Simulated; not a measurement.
# Sb4Au6, r2SCAN: a self-consistent calculation at fixed positions

Program: an electronic-structure code (development build), plane waves with its own PAW datasets. The cell is a known structure type with other elements put in, then strained and with its atoms displaced. It was generated, and needn't be a real material.

## Input

Lengths are in Å, energies in eV and positions fractional. Keys for the starting density, mixing and convergence are left out.

```yaml
crystal:
  lattice:
    - [-0.026641, 3.69937, 0.05016]
    - [6.665102, -1.897251, -0.158437]
    - [0.992376, -0.128825, -9.14796]
  atoms:
    - { symbol: Sb, position: [0.63241, 0.248761, 0.560515] }
    - { symbol: Sb, position: [0.410058, 0.792939, 0.433605] }
    - { symbol: Sb, position: [0.194759, 0.397098, 0.853995] }
    - { symbol: Sb, position: [0.786596, 0.572322, 0.140344] }
    - { symbol: Au, position: [0.01448, 0.057074, 0.698741] }
    - { symbol: Au, position: [0.967334, 0.936624, 0.28313] }
    - { symbol: Au, position: [0.761574, 0.528873, 0.66308] }
    - { symbol: Au, position: [0.238024, 0.445061, 0.337795] }
    - { symbol: Au, position: [0.343044, 0.736676, 0.971355] }
    - { symbol: Au, position: [0.651403, 0.25134, 0.04107] }
kpoints:
  mp_grid: { grid: [5, 3, 2], shift: [0.5, 0.5, 0.0] }
magnetization:
  spin_polarized: false
scf:
  occupations: { method: methfessel_paxton, width: 0.0128 }
  lower_state_search: "off"
hamiltonian:
  pseudopotentials: { kind: paw }
  xc: r2scan
basis:
  ecutwfc: 500
```

## Result

- Free energy: -104970.7826 eV per cell, -10497.0783 eV per atom (its zero depends on the PAW datasets)
- Energy extrapolated to zero smearing: -104970.7825 eV per cell
- Valence electrons: 174
- k-points at the start of the run: 16
- Spin: not polarised

Electrons near each atom are the smooth valence density's integral over a sphere (radii in Å: Sb 1.40, Au 1.40). The spheres may overlap, only waves up to 11 Å⁻¹ are summed, and the values aren't ionic charges.

| Atom | Electrons |
|---|---|
| Sb 1 | 13.69 |
| Sb 2 | 13.37 |
| Sb 3 | 13.36 |
| Sb 4 | 13.46 |
| Au 5 | 18.01 |
| Au 6 | 18.06 |
| Au 7 | 18.31 |
| Au 8 | 18.04 |
| Au 9 | 17.98 |
| Au 10 | 18.04 |

Long-wave Fourier components of the smooth valence density, as its integral over the cell times exp(-iG·r), in electrons:

| h k l | d, Å | Re | Im |
|---|---|---|---|
| 0 0 1 | 9.124 | -1.48 | -2.02 |
| 0 1 0 | 6.598 | -21.3 | -4.75 |
| 0 1 1 | 5.703 | 7.74 | -0.02 |
| 0 1 -1 | 5.050 | -25.5 | 3.12 |
| 0 0 2 | 4.562 | -1.54 | -4.62 |
| 0 1 2 | 3.998 | -20.3 | 1.50 |
| 1 -1 0 | 3.571 | -0.03 | 0.90 |
| 1 0 0 | 3.551 | 3.69 | 3.59 |
| 0 1 -2 | 3.547 | 8.93 | 0.13 |
| 1 -1 -1 | 3.396 | -15.6 | 0.42 |
| 1 0 1 | 3.319 | -8.61 | 0.26 |
| 1 0 -1 | 3.299 | -1.05 | -4.15 |
| 0 2 0 | 3.299 | 5.58 | 8.81 |
| 1 -1 1 | 3.260 | -9.58 | -0.83 |

This state isn't known to be the ground state.
